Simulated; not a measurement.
# S2Mg2, BLYP: a self-consistent calculation at fixed positions

Program: an electronic-structure code (development build), plane waves with its own PAW datasets. The cell is strained, with displaced atoms. It was generated, and needn't be a real material.

## Input

Lengths are in Å, energies in eV and positions fractional. Keys for the starting density, mixing and convergence are left out.

```yaml
crystal:
  lattice:
    - [-2.600855, -0.005717, 2.600012]
    - [2.620689, -0.020862, 2.619846]
    - [-0.015145, 5.249124, -0.02658]
  atoms:
    - { symbol: S, position: [0.975978, 0.049115, 0.508034] }
    - { symbol: S, position: [0.506843, 0.52781, 0.041088] }
    - { symbol: Mg, position: [0.005267, 0.003977, 0.944862] }
    - { symbol: Mg, position: [0.467589, 0.503859, 0.526978] }
kpoints:
  mp_grid: { grid: [5, 5, 4], shift: [0.0, 0.0, 0.0] }
magnetization:
  spin_polarized: false
scf:
  occupations: { method: fermi_dirac, width: 0.0186 }
  lower_state_search: "off"
hamiltonian:
  pseudopotentials: { kind: paw }
  xc: blyp
basis:
  ecutwfc: 420
```

## Result

- Free energy: -5672.5449 eV per cell, -1418.1362 eV per atom (its zero depends on the PAW datasets)
- Energy extrapolated to zero smearing: -5672.5449 eV per cell
- Valence electrons: 32
- k-points at the start of the run: 51
- Spin: not polarised

Electrons near each atom are the smooth valence density's integral over a sphere (radii in Å: S 1.32, Mg 1.40). The spheres may overlap, only waves up to 11 Å⁻¹ are summed, and the values aren't ionic charges.

| Atom | Electrons |
|---|---|
| S 1 | 5.54 |
| S 2 | 5.47 |
| Mg 3 | 9.04 |
| Mg 4 | 8.98 |

Long-wave Fourier components of the smooth valence density, as its integral over the cell times exp(-iG·r), in electrons:

| h k l | d, Å | Re | Im |
|---|---|---|---|
| 0 0 1 | 5.249 | -0.52 | 3.40 |
| 0 1 0 | 3.705 | -0.11 | -0.50 |
| 1 0 0 | 3.678 | 0.13 | -1.11 |
| 0 1 -1 | 3.043 | 8.11 | -1.07 |
| 1 0 -1 | 3.016 | 7.76 | -1.24 |
| 0 1 1 | 3.011 | 8.60 | 3.11 |
| 1 0 1 | 3.007 | 8.42 | 3.03 |
| 0 0 2 | 2.624 | 15.3 | 0.82 |
| 1 -1 0 | 2.611 | 17.0 | 2.62 |
| 1 1 0 | 2.610 | 17.2 | 0.05 |
| 1 1 -1 | 2.346 | -0.15 | -4.47 |
| 1 -1 1 | 2.343 | -0.28 | 1.00 |
| 1 -1 -1 | 2.332 | 0.17 | -4.84 |
| 1 1 1 | 2.328 | -0.40 | 1.42 |

This state isn't known to be the ground state.
